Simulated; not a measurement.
# MnNLi, a composed functional: a self-consistent calculation at fixed positions

Program: an electronic-structure code (development build), plane waves with its own PAW datasets. The cell is a known structure type with other elements put in, at an estimated volume. It was generated, and needn't be a real material.

## Input

Lengths are in Å, energies in eV and positions fractional. Keys for the starting density, mixing and convergence are left out.

```yaml
crystal:
  lattice:
    - [1.938826, 3.358142, 0.0]
    - [-1.938826, 3.358142, 0.0]
    - [0.0, 0.0, 3.652711]
  atoms:
    - { symbol: Mn, position: [0.6667, 0.6666, 0.0], spin: 4.5 }
    - { symbol: "N", position: [0.6667, 0.6666, 0.5], spin: 0.0 }
    - { symbol: Li, position: [0.0, 0.0, 0.5], spin: 0.0 }
kpoints:
  mp_grid: { grid: [3, 3, 3], shift: [0, 0, 0] }
magnetization:
  spin_polarized: true
scf:
  occupations: { method: gaussian, width: 0.0802 }
  lower_state_search: full
hamiltonian:
  pseudopotentials: { kind: paw }
  xc:
    exchange: pbe
    correlation: pbe
    exx: { coeff: 0.254, omega: 0.303 }
basis:
  ecutwfc: 420
```

## Result

The hybrid ran on the mesh above. Its free energy and density were then corrected to a 5×5×5 mesh, by adding the change that a PBE run showed between the two meshes.

- Free energy: -4486.6885 eV per cell, -1495.5628 eV per atom (its zero depends on the PAW datasets)
- Valence electrons: 23
- Spin: collinear
- Total spin moment of the cell: about 3.8 μB

Electrons near each atom are the smooth valence density's integral over a sphere (radii in Å: Mn 1.40, N 1.02, Li 1.40). The spheres may overlap, only waves up to 11 Å⁻¹ are summed, and the values aren't ionic charges. The spin moments are the program's own, from other spheres that don't overlap.

| Atom | Electrons | Spin moment, μB |
|---|---|---|
| Mn 1 | 14.81 | 3.28 |
| N 2 | 4.91 | -0.30 |
| Li 3 | 2.85 | -0.01 |

Long-wave Fourier components of the smooth valence density, as its integral over the cell times exp(-iG·r), in electrons:

| h k l | d, Å | Re | Im |
|---|---|---|---|
| 0 0 1 | 3.653 | 5.29 | 0.00 |
| 0 1 0 | 3.358 | -5.41 | 12.7 |
| 1 0 0 | 3.358 | -5.40 | 12.7 |
| 1 1 0 | 3.358 | -5.40 | -12.7 |
| 0 1 1 | 2.472 | -4.77 | 5.38 |
| 0 1 -1 | 2.472 | -4.77 | 5.38 |
| 1 0 1 | 2.472 | -4.76 | 5.38 |
| 1 0 -1 | 2.472 | -4.76 | 5.38 |
| 1 1 1 | 2.472 | -4.76 | -5.38 |
| 1 1 -1 | 2.472 | -4.76 | -5.38 |
| 1 2 0 | 1.939 | 10.7 | 0.01 |
| 1 -1 0 | 1.939 | 10.7 | -0.01 |
| 2 1 0 | 1.939 | 10.7 | 0.00 |
| 0 0 2 | 1.826 | 9.76 | 0.00 |

This state isn't known to be the ground state.
